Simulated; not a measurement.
# YOs2Si2, PBE: a self-consistent calculation at fixed positions

Program: an electronic-structure code (development build), plane waves with its own PAW datasets. The cell is strained, with displaced atoms. It was generated, and needn't be a real material.

## Input

Lengths are in Å, energies in eV and positions fractional. Keys for the starting density, mixing and convergence are left out.

```yaml
crystal:
  lattice:
    - [-0.019502, 4.179231, 0.015862]
    - [4.170544, -0.019502, 0.058678]
    - [2.006768, 2.061279, -4.976936]
  atoms:
    - { symbol: "Y", position: [0.010925, 0.011329, 0.98781] }
    - { symbol: Os, position: [0.765856, 0.248428, 0.486361] }
    - { symbol: Os, position: [0.222648, 0.758454, 0.496928] }
    - { symbol: Si, position: [0.3693, 0.418675, 0.245329] }
    - { symbol: Si, position: [0.634728, 0.631666, 0.761066] }
kpoints:
  mp_grid: { grid: [5, 5, 4], shift: [0.5, 0.5, 0.0] }
magnetization:
  spin_polarized: false
scf:
  occupations: { method: fermi_dirac, width: 0.017 }
  lower_state_search: "off"
hamiltonian:
  pseudopotentials: { kind: paw }
  xc: pbe
basis:
  ecutwfc: 420
```

## Result

- Free energy: -27892.3795 eV per cell, -5578.4759 eV per atom (its zero depends on the PAW datasets)
- Energy extrapolated to zero smearing: -27892.3783 eV per cell
- Valence electrons: 51
- k-points at the start of the run: 51
- Spin: not polarised

Electrons near each atom are the smooth valence density's integral over a sphere (radii in Å: Y 1.40, Os 1.40, Si 1.40). The spheres may overlap, only waves up to 11 Å⁻¹ are summed, and the values aren't ionic charges.

| Atom | Electrons |
|---|---|
| Y 1 | 8.83 |
| Os 2 | 14.99 |
| Os 3 | 15.04 |
| Si 4 | 4.05 |
| Si 5 | 3.89 |

Long-wave Fourier components of the smooth valence density, as its integral over the cell times exp(-iG·r), in electrons:

| h k l | d, Å | Re | Im |
|---|---|---|---|
| 0 0 1 | 5.013 | -17.6 | -0.76 |
| 0 1 0 | 3.888 | 4.51 | -0.02 |
| 1 0 0 | 3.868 | 7.29 | -0.33 |
| 1 0 1 | 3.847 | 1.52 | -0.06 |
| 0 1 1 | 3.812 | 2.84 | 0.42 |
| 1 -1 0 | 2.966 | -10.5 | -0.69 |
| 1 1 1 | 2.938 | -10.6 | -1.97 |
| 0 1 -1 | 2.644 | 5.26 | -0.79 |
| 1 0 -1 | 2.620 | 2.69 | -0.59 |
| 1 0 2 | 2.600 | 6.19 | 0.47 |
| 0 1 2 | 2.573 | 6.63 | 0.29 |
| 1 -1 1 | 2.569 | 19.4 | 2.00 |
| 1 1 0 | 2.563 | 19.3 | -0.35 |
| 1 -1 -1 | 2.537 | 18.6 | -0.27 |

This state isn't known to be the ground state.
